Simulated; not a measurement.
# O10Sr2CsTa3, r2SCAN: a self-consistent calculation at fixed positions

Program: an electronic-structure code (development build), plane waves with its own PAW datasets. The cell is disordered. It was generated, and needn't be a real material.

## Input

Lengths are in Å, energies in eV and positions fractional. Keys for the starting density, mixing and convergence are left out.

```yaml
crystal:
  lattice:
    - [6.484958, -0.986532, 1.205855]
    - [-0.464781, 5.83362, -0.573775]
    - [1.210494, 0.544463, 6.518842]
  atoms:
    - { symbol: O, position: [0.315524, 0.622699, 0.812007] }
    - { symbol: O, position: [0.146575, 0.421839, 0.35771] }
    - { symbol: O, position: [0.761387, 0.300726, 0.711212] }
    - { symbol: O, position: [0.095451, 0.535966, 0.709628] }
    - { symbol: Sr, position: [0.736704, 0.784183, 0.736088] }
    - { symbol: Sr, position: [0.207587, 0.166818, 0.612525] }
    - { symbol: O, position: [0.671018, 0.892546, 0.124093] }
    - { symbol: O, position: [0.84034, 0.152435, 0.008315] }
    - { symbol: Cs, position: [0.373334, 0.107601, 0.054258] }
    - { symbol: Ta, position: [0.780446, 0.131257, 0.373268] }
    - { symbol: Ta, position: [0.449172, 0.680824, 0.443008] }
    - { symbol: O, position: [0.113979, 0.766191, 0.864833] }
    - { symbol: O, position: [0.147481, 0.430762, 0.017941] }
    - { symbol: O, position: [0.118258, 0.65721, 0.176852] }
    - { symbol: O, position: [0.108979, 0.757577, 0.514993] }
    - { symbol: Ta, position: [0.797359, 0.527765, 0.102696] }
kpoints:
  mp_grid: { grid: [3, 3, 3], shift: [0.0, 0.0, 0.5] }
magnetization:
  spin_polarized: false
scf:
  occupations: { method: gaussian, width: 0.1311 }
  lower_state_search: "off"
hamiltonian:
  pseudopotentials: { kind: paw }
  xc: r2scan
basis:
  ecutwfc: 500
```

## Result

- Free energy: -48287.4429 eV per cell, -3017.9652 eV per atom (its zero depends on the PAW datasets)
- Energy extrapolated to zero smearing: -48287.3989 eV per cell
- Valence electrons: 128
- k-points at the start of the run: 14
- Spin: not polarised

Electrons near each atom are the smooth valence density's integral over a sphere (radii in Å: O 0.95, Sr 1.40, Cs 1.40, Ta 1.40). The spheres may overlap, only waves up to 11 Å⁻¹ are summed, and the values aren't ionic charges.

| Atom | Electrons |
|---|---|
| O 1 | 5.58 |
| O 2 | 5.48 |
| O 3 | 5.48 |
| O 4 | 5.49 |
| Sr 5 | 8.15 |
| Sr 6 | 8.13 |
| O 7 | 5.61 |
| O 8 | 5.55 |
| Cs 9 | 6.78 |
| Ta 10 | 10.81 |
| Ta 11 | 10.93 |
| O 12 | 5.56 |
| O 13 | 5.48 |
| O 14 | 5.41 |
| O 15 | 5.53 |
| Ta 16 | 10.87 |

Long-wave Fourier components of the smooth valence density, as the integral over the cell of the density times exp(-iG·r), in electrons:

| h k l | d, Å | Re | Im |
|---|---|---|---|
| 0 0 1 | 6.241 | 1.83 | -0.60 |
| 1 0 0 | 6.074 | 14.2 | 0.05 |
| 0 1 0 | 5.697 | -12.7 | 9.77 |
| 1 0 1 | 5.379 | 14.1 | 11.4 |
| 1 -1 0 | 4.785 | -19.4 | 18.5 |
| 0 1 1 | 4.336 | -8.05 | -2.38 |
| 1 -1 1 | 4.286 | 1.12 | -5.97 |
| 0 1 -1 | 4.089 | 1.42 | -0.06 |
| 1 0 -1 | 3.753 | -3.12 | 3.85 |
| 1 1 0 | 3.723 | -0.52 | 8.99 |
| 1 1 1 | 3.620 | -11.7 | 6.20 |
| 1 -1 -1 | 3.445 | -9.95 | -11.6 |
| 1 0 2 | 3.273 | 3.94 | -10.2 |
| 2 0 1 | 3.200 | -4.01 | 0.58 |

This state isn't known to be the ground state.
